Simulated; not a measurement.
# Cu6S8As2, RPBE: a self-consistent calculation at fixed positions

Program: an electronic-structure code (development build), plane waves with its own PAW datasets. The cell is a crystal's, with a point defect. It was generated, and needn't be a real material.

## Input

Lengths are in Å, energies in eV and positions fractional. Keys for the starting density, mixing and convergence are left out.

```yaml
crystal:
  lattice:
    - [7.480505, 0.0006, -0.002226]
    - [0.000521, 6.501114, -0.001758]
    - [-0.00185, -0.001681, 6.2152]
  atoms:
    - { symbol: Cu, position: [0.991229, 0.14108, 0.506374] }
    - { symbol: Cu, position: [0.492125, 0.831578, 0.979259] }
    - { symbol: S, position: [0.217933, 0.310192, 0.97821] }
    - { symbol: Cu, position: [0.293415, 0.691812, 0.464072] }
    - { symbol: Cu, position: [0.794839, 0.324785, 0.021061] }
    - { symbol: Cu, position: [0.725851, 0.662396, 0.480885] }
    - { symbol: As, position: [0.995769, 0.858695, 0.004258] }
    - { symbol: As, position: [0.499761, 0.186958, 0.503156] }
    - { symbol: S, position: [0.002781, 0.839501, 0.65517] }
    - { symbol: S, position: [0.510423, 0.18879, 0.175986] }
    - { symbol: S, position: [0.042129, 0.154347, 0.099471] }
    - { symbol: Cu, position: [0.501687, 0.871972, 0.653601] }
    - { symbol: S, position: [0.228693, 0.352299, 0.649685] }
    - { symbol: S, position: [0.244661, 0.685333, 0.100033] }
    - { symbol: S, position: [0.726241, 0.35273, 0.64154] }
    - { symbol: S, position: [0.726867, 0.698432, 0.11971] }
kpoints:
  mp_grid: { grid: [3, 3, 3], shift: [0.5, 0.0, 0.5] }
magnetization:
  spin_polarized: false
scf:
  occupations: { method: cold, width: 0.2822 }
  lower_state_search: "off"
hamiltonian:
  pseudopotentials: { kind: paw }
  xc: rpbe
basis:
  ecutwfc: 420
```

## Result

- Free energy: -56744.0889 eV per cell, -3546.5056 eV per atom (its zero depends on the PAW datasets)
- Energy extrapolated to zero smearing: -56744.0720 eV per cell
- Valence electrons: 192
- k-points at the start of the run: 14
- Spin: not polarised

Electrons near each atom are the smooth valence density's integral over a sphere (radii in Å: Cu 1.40, S 1.32, As 1.40). The spheres may overlap, only waves up to 11 Å⁻¹ are summed, and the values aren't ionic charges.

| Atom | Electrons |
|---|---|
| Cu 1 | 18.53 |
| Cu 2 | 19.04 |
| S 3 | 5.95 |
| Cu 4 | 18.43 |
| Cu 5 | 18.48 |
| Cu 6 | 18.58 |
| As 7 | 14.65 |
| As 8 | 14.59 |
| S 9 | 5.50 |
| S 10 | 5.55 |
| S 11 | 6.20 |
| Cu 12 | 18.98 |
| S 13 | 5.49 |
| S 14 | 5.48 |
| S 15 | 5.49 |
| S 16 | 5.46 |

Long-wave Fourier components of the smooth valence density, as its integral over the cell times exp(-iG·r), in electrons:

| h k l | d, Å | Re | Im |
|---|---|---|---|
| 1 0 0 | 7.481 | -15.4 | 12.2 |
| 0 1 0 | 6.501 | 18.2 | 20.8 |
| 0 0 1 | 6.215 | -17.7 | 8.11 |
| 1 1 0 | 4.907 | 9.40 | -35.0 |
| 1 -1 0 | 4.907 | -14.6 | 17.9 |
| 1 0 -1 | 4.782 | 10.9 | 18.2 |
| 1 0 1 | 4.779 | 13.2 | -1.34 |
| 0 1 -1 | 4.494 | 6.71 | -14.2 |
| 0 1 1 | 4.491 | -3.76 | 7.95 |
| 1 1 -1 | 3.853 | -3.57 | 10.3 |
| 1 -1 1 | 3.851 | -23.9 | -10.9 |
| 1 -1 -1 | 3.851 | -4.18 | -0.15 |
| 1 1 1 | 3.850 | 11.8 | -13.4 |
| 2 0 0 | 3.740 | 21.0 | 8.64 |

This state isn't known to be the ground state.
